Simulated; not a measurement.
# Ga2Na2As4K4, PBE: a self-consistent calculation at fixed positions

Program: an electronic-structure code (development build), plane waves with its own PAW datasets. The cell matches entry 8104487 of the Crystallography Open Database, at 1.036 times its volume per atom.

## Input

Lengths are in Å, energies in eV and positions fractional. Keys for the starting density, mixing and convergence are left out.

```yaml
crystal:
  lattice:
    - [0.0, 0.0, 6.651979]
    - [6.813381, 0.0, 0.0]
    - [3.406691, 7.492736, -3.32599]
  atoms:
    - { symbol: Ga, position: [0.75, 0.5, 0.0] }
    - { symbol: Ga, position: [0.25, 0.5, 0.0] }
    - { symbol: Na, position: [0.25, 0.0, 0.0] }
    - { symbol: Na, position: [0.75, 0.0, 0.0] }
    - { symbol: As, position: [0.59463, 0.60684, 0.18926] }
    - { symbol: As, position: [0.40537, 0.39316, 0.81074] }
    - { symbol: As, position: [0.90537, 0.7961, 0.81074] }
    - { symbol: As, position: [0.09463, 0.2039, 0.18926] }
    - { symbol: K, position: [0.82584, 0.41583, 0.65168] }
    - { symbol: K, position: [0.17416, 0.58417, 0.34832] }
    - { symbol: K, position: [0.67416, 0.06751, 0.34832] }
    - { symbol: K, position: [0.32584, 0.93249, 0.65168] }
kpoints:
  mp_grid: { grid: [3, 3, 3], shift: [0.0, 0.0, 0.5] }
magnetization:
  spin_polarized: false
scf:
  occupations: { method: fermi_dirac }
  lower_state_search: "off"
hamiltonian:
  pseudopotentials: { kind: paw }
  xc: pbe
basis:
  ecutwfc: 420
```

## Result

- Free energy: -36120.6399 eV per cell, -3010.0533 eV per atom (its zero depends on the PAW datasets)
- Energy extrapolated to zero smearing: -36120.6387 eV per cell
- Valence electrons: 140
- k-points at the start of the run: 8
- Spin: not polarised

Electrons near each atom are the smooth valence density's integral over a sphere (radii in Å: Ga 1.40, Na 1.40, As 1.40, K 1.40). The spheres may overlap, only waves up to 11 Å⁻¹ are summed, and the values aren't ionic charges.

| Atom | Electrons |
|---|---|
| Ga 1 | 11.99 |
| Ga 2 | 11.99 |
| Na 3 | 8.33 |
| Na 4 | 8.33 |
| As 5 | 14.07 |
| As 6 | 14.07 |
| As 7 | 14.07 |
| As 8 | 14.07 |
| K 9 | 7.83 |
| K 10 | 7.83 |
| K 11 | 7.83 |
| K 12 | 7.83 |

Long-wave Fourier components of the smooth valence density, as its integral over the cell times exp(-iG·r), in electrons:

| h k l | d, Å | Re | Im |
|---|---|---|---|
| 0 0 1 | 7.493 | 43.6 | 0.00 |
| 0 1 0 | 6.202 | -20.0 | 0.00 |
| 0 1 1 | 6.202 | -20.0 | 0.00 |
| 0 1 -1 | 4.029 | -3.89 | 0.00 |
| 0 1 2 | 4.029 | -3.89 | 0.00 |
| 1 -1 0 | 4.018 | 22.0 | 0.00 |
| 1 1 1 | 4.018 | -22.0 | 0.00 |
| 1 1 -1 | 4.018 | 22.0 | 0.00 |
| 1 -1 -2 | 4.018 | -22.0 | 0.00 |
| 0 0 2 | 3.746 | -6.73 | 0.00 |
| 0 2 1 | 3.407 | -24.8 | 0.00 |
| 2 0 -1 | 3.326 | 32.5 | 0.00 |
| 0 2 0 | 3.101 | 31.2 | 0.00 |
| 0 2 2 | 3.101 | 31.2 | 0.00 |

This state isn't known to be the ground state.
